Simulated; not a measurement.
# Se6Sn6Ge, PBE: a self-consistent calculation at fixed positions

Program: an electronic-structure code (development build), plane waves with its own PAW datasets. The cell is a crystal's, with a point defect. It was generated, and needn't be a real material.

## Input

Lengths are in Å, energies in eV and positions fractional. Keys for the starting density, mixing and convergence are left out.

```yaml
crystal:
  lattice:
    - [0.191678, 3.928079, -0.143425]
    - [8.74283, -1.554919, 0.183215]
    - [-2.778675, 0.233657, -9.974857]
  atoms:
    - { symbol: Se, position: [0.444142, 0.924325, 0.183183] }
    - { symbol: Se, position: [0.53802, 0.077678, 0.828666] }
    - { symbol: Se, position: [0.131241, 0.30174, 0.552623] }
    - { symbol: Se, position: [0.87845, 0.691475, 0.447028] }
    - { symbol: Sn, position: [0.785623, 0.527393, 0.200683] }
    - { symbol: Sn, position: [0.236404, 0.474804, 0.7983] }
    - { symbol: Sn, position: [0.44911, 0.871819, 0.414874] }
    - { symbol: Sn, position: [0.575111, 0.13631, 0.586393] }
    - { symbol: Se, position: [0.153155, 0.31603, 0.176307] }
    - { symbol: Se, position: [0.828022, 0.678981, 0.823591] }
    - { symbol: Sn, position: [0.857375, 0.725537, 0.084427] }
    - { symbol: Sn, position: [0.132516, 0.281772, 0.920388] }
    - { symbol: Ge, position: [0.833725, 0.368546, 0.390121] }
kpoints:
  mp_grid: { grid: [5, 2, 2], shift: [0.5, 0.5, 0.0] }
magnetization:
  spin_polarized: false
scf:
  occupations: { method: fermi_dirac }
  lower_state_search: "off"
hamiltonian:
  pseudopotentials: { kind: paw }
  xc: pbe
total_charge: 1
basis:
  ecutwfc: 420
```

## Result

- Free energy: -73257.5819 eV per cell, -5635.1986 eV per atom (its zero depends on the PAW datasets)
- Energy extrapolated to zero smearing: -73257.4585 eV per cell
- Valence electrons: 193
- k-points at the start of the run: 10
- Spin: not polarised

Electrons near each atom are the smooth valence density's integral over a sphere (radii in Å: Se 1.40, Sn 1.40, Ge 1.40). The spheres may overlap, only waves up to 11 Å⁻¹ are summed, and the values aren't ionic charges.

| Atom | Electrons |
|---|---|
| Se 1 | 15.02 |
| Se 2 | 14.97 |
| Se 3 | 15.28 |
| Se 4 | 15.06 |
| Sn 5 | 12.56 |
| Sn 6 | 12.49 |
| Sn 7 | 12.45 |
| Sn 8 | 12.47 |
| Se 9 | 15.14 |
| Se 10 | 14.99 |
| Sn 11 | 12.46 |
| Sn 12 | 12.49 |
| Ge 13 | 12.92 |

Long-wave Fourier components of the smooth valence density, as its integral over the cell times exp(-iG·r), in electrons:

| h k l | d, Å | Re | Im |
|---|---|---|---|
| 0 0 1 | 9.918 | -3.83 | -9.28 |
| 0 1 0 | 8.444 | -17.5 | -10.5 |
| 0 1 -1 | 7.584 | -20.2 | 2.74 |
| 0 1 1 | 5.681 | 12.7 | 11.1 |
| 0 0 2 | 4.959 | -5.61 | 12.4 |
| 0 1 -2 | 4.934 | 16.7 | 4.38 |
| 0 2 -1 | 4.358 | -30.1 | -8.77 |
| 0 2 0 | 4.222 | -24.5 | 10.4 |
| 1 0 0 | 3.903 | 9.70 | 9.98 |
| 0 1 2 | 3.827 | -4.90 | -9.64 |
| 0 2 -2 | 3.792 | -42.7 | -0.26 |
| 1 -1 0 | 3.717 | -15.3 | -2.36 |
| 1 -1 1 | 3.643 | 11.1 | 10.3 |
| 1 0 1 | 3.642 | 9.42 | -13.1 |

This state isn't known to be the ground state.
